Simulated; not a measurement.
# Mn4Ge2O8, PBE +U: a self-consistent calculation at fixed positions

Program: an electronic-structure code (development build), plane waves with its own PAW datasets. The cell is a known structure type with other elements put in, at an estimated volume. It was generated, and needn't be a real material.

## Input

Lengths are in Å, energies in eV and positions fractional. Keys for the starting density, mixing and convergence are left out.

```yaml
crystal:
  lattice:
    - [0.0, 4.24104819, 4.24104819]
    - [4.24104819, 0.0, 4.24104819]
    - [4.24104819, 4.24104819, 0.0]
  atoms:
    - { symbol: Mn, position: [0.625, 0.625, 0.625] }
    - { symbol: Mn, position: [0.125, 0.625, 0.625] }
    - { symbol: Mn, position: [0.625, 0.625, 0.125] }
    - { symbol: Mn, position: [0.625, 0.125, 0.625] }
    - { symbol: Ge, position: [0.0, 0.0, 0.0] }
    - { symbol: Ge, position: [0.25, 0.25, 0.25] }
    - { symbol: O, position: [0.368, 0.368, 0.368] }
    - { symbol: O, position: [0.354, 0.882, 0.882] }
    - { symbol: O, position: [0.368, 0.368, 0.896] }
    - { symbol: O, position: [0.882, 0.354, 0.882] }
    - { symbol: O, position: [0.896, 0.368, 0.368] }
    - { symbol: O, position: [0.882, 0.882, 0.882] }
    - { symbol: O, position: [0.368, 0.896, 0.368] }
    - { symbol: O, position: [0.882, 0.882, 0.354] }
kpoints:
  mp_grid: { grid: [4, 4, 4], shift: [0.0, 0.0, 0.0] }
magnetization:
  spin_polarized: true
scf:
  occupations: { method: tetrahedron }
hamiltonian:
  pseudopotentials: { kind: paw }
  xc: pbe
  hubbard:
    projectors: all-electron-ortho-atomic
    sites: [{ species: Mn, l: d, u_eff: 4.12 }]
basis:
  ecutwfc: 420
```

## Result

- Free energy: -28721.9536 eV per cell, -2051.5681 eV per atom (its zero depends on the PAW datasets)
- Valence electrons: 136
- k-points at the start of the run: 36 (the crystal's symmetry wasn't imposed)
- Spin: collinear
- Total spin moment of the cell: about 0.0 μB

Electrons near each atom are the smooth valence density's integral over a sphere (radii in Å: Mn 1.40, Ge 1.40, O 0.95). The spheres may overlap, only waves up to 11 Å⁻¹ are summed, and the values aren't ionic charges. The spin moments are the program's own, from other spheres that don't overlap.

| Atom | Electrons | Spin moment, μB |
|---|---|---|
| Mn 1 | 14.20 | 4.22 |
| Mn 2 | 14.20 | -4.22 |
| Mn 3 | 14.20 | -4.22 |
| Mn 4 | 14.20 | 4.22 |
| Ge 5 | 15.28 | 0.00 |
| Ge 6 | 15.28 | 0.00 |
| O 7 | 5.80 | -0.02 |
| O 8 | 5.80 | 0.02 |
| O 9 | 5.80 | 0.02 |
| O 10 | 5.80 | -0.02 |
| O 11 | 5.80 | 0.02 |
| O 12 | 5.80 | -0.02 |
| O 13 | 5.80 | -0.02 |
| O 14 | 5.80 | 0.02 |

Long-wave Fourier components of the smooth valence density, as its integral over the cell times exp(-iG·r), in electrons:

| h k l | d, Å | Re | Im |
|---|---|---|---|
| 0 0 1 | 4.897 | -4.19 | 4.19 |
| 0 1 0 | 4.897 | -4.19 | 4.19 |
| 1 0 0 | 4.897 | -4.19 | 4.19 |
| 1 1 1 | 4.897 | -4.19 | -4.19 |
| 0 1 -1 | 2.999 | 19.1 | 0.00 |
| 1 0 -1 | 2.999 | 19.1 | 0.00 |
| 1 1 2 | 2.999 | 19.1 | 0.00 |
| 1 2 1 | 2.999 | 19.1 | 0.00 |
| 1 -1 0 | 2.999 | 19.1 | 0.00 |
| 2 1 1 | 2.999 | 19.1 | 0.00 |
| 0 1 2 | 2.557 | 22.4 | 22.4 |
| 0 2 1 | 2.557 | 22.4 | 22.4 |
| 1 0 2 | 2.557 | 22.4 | 22.4 |
| 1 1 -1 | 2.557 | 22.4 | -22.4 |

This state isn't known to be the ground state.
